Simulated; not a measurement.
# La2Cu2Os2, a composed functional: a self-consistent calculation at fixed positions

Program: an electronic-structure code (development build), plane waves with its own PAW datasets. The cell is a known structure type with other elements put in, then strained and with its atoms displaced. It was generated, and needn't be a real material.

## Input

Lengths are in Å, energies in eV and positions fractional. Keys for the starting density, mixing and convergence are left out.

```yaml
crystal:
  lattice:
    - [4.23721, 0.029969, -0.020822]
    - [-2.092651, 3.636083, 0.058109]
    - [-0.038686, 0.102331, 7.701244]
  atoms:
    - { symbol: La, position: [0.010951, 0.995017, 1.0e-06] }
    - { symbol: La, position: [0.999296, 0.996007, 0.502335] }
    - { symbol: Cu, position: [0.332888, 0.655373, 0.241711] }
    - { symbol: Cu, position: [0.663983, 0.329371, 0.751558] }
    - { symbol: Os, position: [0.336873, 0.661379, 0.748687] }
    - { symbol: Os, position: [0.65769, 0.326727, 0.246579] }
kpoints:
  mp_grid: { grid: [3, 3, 1], shift: [0, 0, 0] }
magnetization:
  spin_polarized: false
scf:
  occupations: { method: methfessel_paxton, width: 0.0224 }
hamiltonian:
  pseudopotentials: { kind: paw }
  xc: { preset: r2scan0, exx: 0.061 }
basis:
  ecutwfc: 500
```

## Result

The hybrid ran on the mesh above. Its free energy and density were then corrected to a 5×5×3 mesh, by adding the change that an r2SCAN run showed between the two meshes.

- Free energy: -48582.8384 eV per cell, -8097.1397 eV per atom (its zero depends on the PAW datasets)
- Valence electrons: 92
- k-points at the start of the run: 5
- Spin: not polarised

Electrons near each atom are the smooth valence density's integral over a sphere (radii in Å: La 1.40, Cu 1.40, Os 1.40). The spheres may overlap, only waves up to 11 Å⁻¹ are summed, and the values aren't ionic charges.

| Atom | Electrons |
|---|---|
| La 1 | 8.32 |
| La 2 | 8.29 |
| Cu 3 | 18.99 |
| Cu 4 | 18.99 |
| Os 5 | 15.01 |
| Os 6 | 15.00 |

Long-wave Fourier components of the smooth valence density, as its integral over the cell times exp(-iG·r), in electrons:

| h k l | d, Å | Re | Im |
|---|---|---|---|
| 0 0 1 | 7.699 | 1.32 | 0.16 |
| 0 0 2 | 3.849 | -43.1 | -2.21 |
| 1 0 0 | 3.687 | -16.9 | -0.72 |
| 0 1 0 | 3.650 | -16.5 | -0.89 |
| 1 -1 0 | 3.642 | -14.5 | 0.13 |
| 0 1 1 | 3.332 | 7.84 | 0.93 |
| 1 0 1 | 3.331 | -9.69 | -0.55 |
| 1 -1 -1 | 3.320 | -9.43 | 0.55 |
| 1 0 -1 | 3.320 | 8.60 | -0.74 |
| 0 1 -1 | 3.265 | -9.10 | -0.36 |
| 1 -1 1 | 3.264 | 8.53 | -0.66 |
| 0 1 2 | 2.684 | 30.0 | 2.04 |
| 1 -1 -2 | 2.675 | 25.6 | -1.60 |
| 1 0 2 | 2.669 | 27.5 | 0.77 |

This state isn't known to be the ground state.
